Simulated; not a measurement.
# DyBaFe2O5, a composed functional: a self-consistent calculation at fixed positions

Program: an electronic-structure code (development build), plane waves with its own PAW datasets. The cell is a known structure type with other elements put in, at an estimated volume. It was generated, and needn't be a real material.

## Input

Lengths are in Å, energies in eV and positions fractional. Keys for the starting density, mixing and convergence are left out.

```yaml
crystal:
  lattice:
    - [3.914579, 0.0, 0.0]
    - [0.0, 3.903327, 0.0]
    - [0.0, 0.0, 7.542763]
  atoms:
    - { symbol: Dy, position: [0.0, 0.0, 0.5] }
    - { symbol: Ba, position: [0.0, 0.0, 0.0] }
    - { symbol: Fe, position: [0.5, 0.5, 0.25897] }
    - { symbol: Fe, position: [0.5, 0.5, 0.74103] }
    - { symbol: O, position: [0.5, 0.5, 0.0] }
    - { symbol: O, position: [0.5, 0.0, 0.30515] }
    - { symbol: O, position: [0.5, 0.0, 0.69485] }
    - { symbol: O, position: [0.0, 0.5, 0.30424] }
    - { symbol: O, position: [0.0, 0.5, 0.69576] }
kpoints:
  mp_grid: { grid: [5, 5, 3], shift: [0.0, 0.5, 0.5] }
magnetization:
  spin_polarized: false
scf:
  occupations: { method: fermi_dirac, width: 0.014 }
  lower_state_search: standard
hamiltonian:
  pseudopotentials: { kind: paw }
  xc: { exchange: r2scan, correlation: pbe }
basis:
  ecutwfc: 500
```

## Result

- Free energy: -28395.7576 eV per cell, -3155.0842 eV per atom (its zero depends on the PAW datasets)
- Energy extrapolated to zero smearing: -28395.7508 eV per cell
- Valence electrons: 92
- k-points at the start of the run: 18
- Spin: not polarised

Electrons near each atom are the smooth valence density's integral over a sphere (radii in Å: Dy 1.40, Ba 1.40, Fe 1.40, O 0.95). The spheres may overlap, only waves up to 11 Å⁻¹ are summed, and the values aren't ionic charges.

| Atom | Electrons |
|---|---|
| Dy 1 | 17.74 |
| Ba 2 | 7.38 |
| Fe 3 | 16.16 |
| Fe 4 | 16.16 |
| O 5 | 5.72 |
| O 6 | 5.72 |
| O 7 | 5.72 |
| O 8 | 5.72 |
| O 9 | 5.72 |

Long-wave Fourier components of the smooth valence density, as its integral over the cell times exp(-iG·r), in electrons:

| h k l | d, Å | Re | Im |
|---|---|---|---|
| 0 0 1 | 7.543 | -13.6 | 0.00 |
| 1 0 0 | 3.915 | -10.9 | 0.00 |
| 0 1 0 | 3.903 | -10.9 | 0.00 |
| 0 0 2 | 3.771 | -16.5 | 0.00 |
| 1 0 1 | 3.474 | -13.0 | 0.00 |
| 1 0 -1 | 3.474 | -13.0 | 0.00 |
| 0 1 1 | 3.467 | -13.1 | 0.00 |
| 0 1 -1 | 3.467 | -13.1 | 0.00 |
| 1 1 0 | 2.764 | 23.4 | 0.00 |
| 1 -1 0 | 2.764 | 23.4 | 0.00 |
| 1 0 2 | 2.716 | 31.5 | 0.00 |
| 1 0 -2 | 2.716 | 31.5 | 0.00 |
| 0 1 2 | 2.712 | 31.6 | 0.00 |
| 0 1 -2 | 2.712 | 31.6 | 0.00 |

This state isn't known to be the ground state.
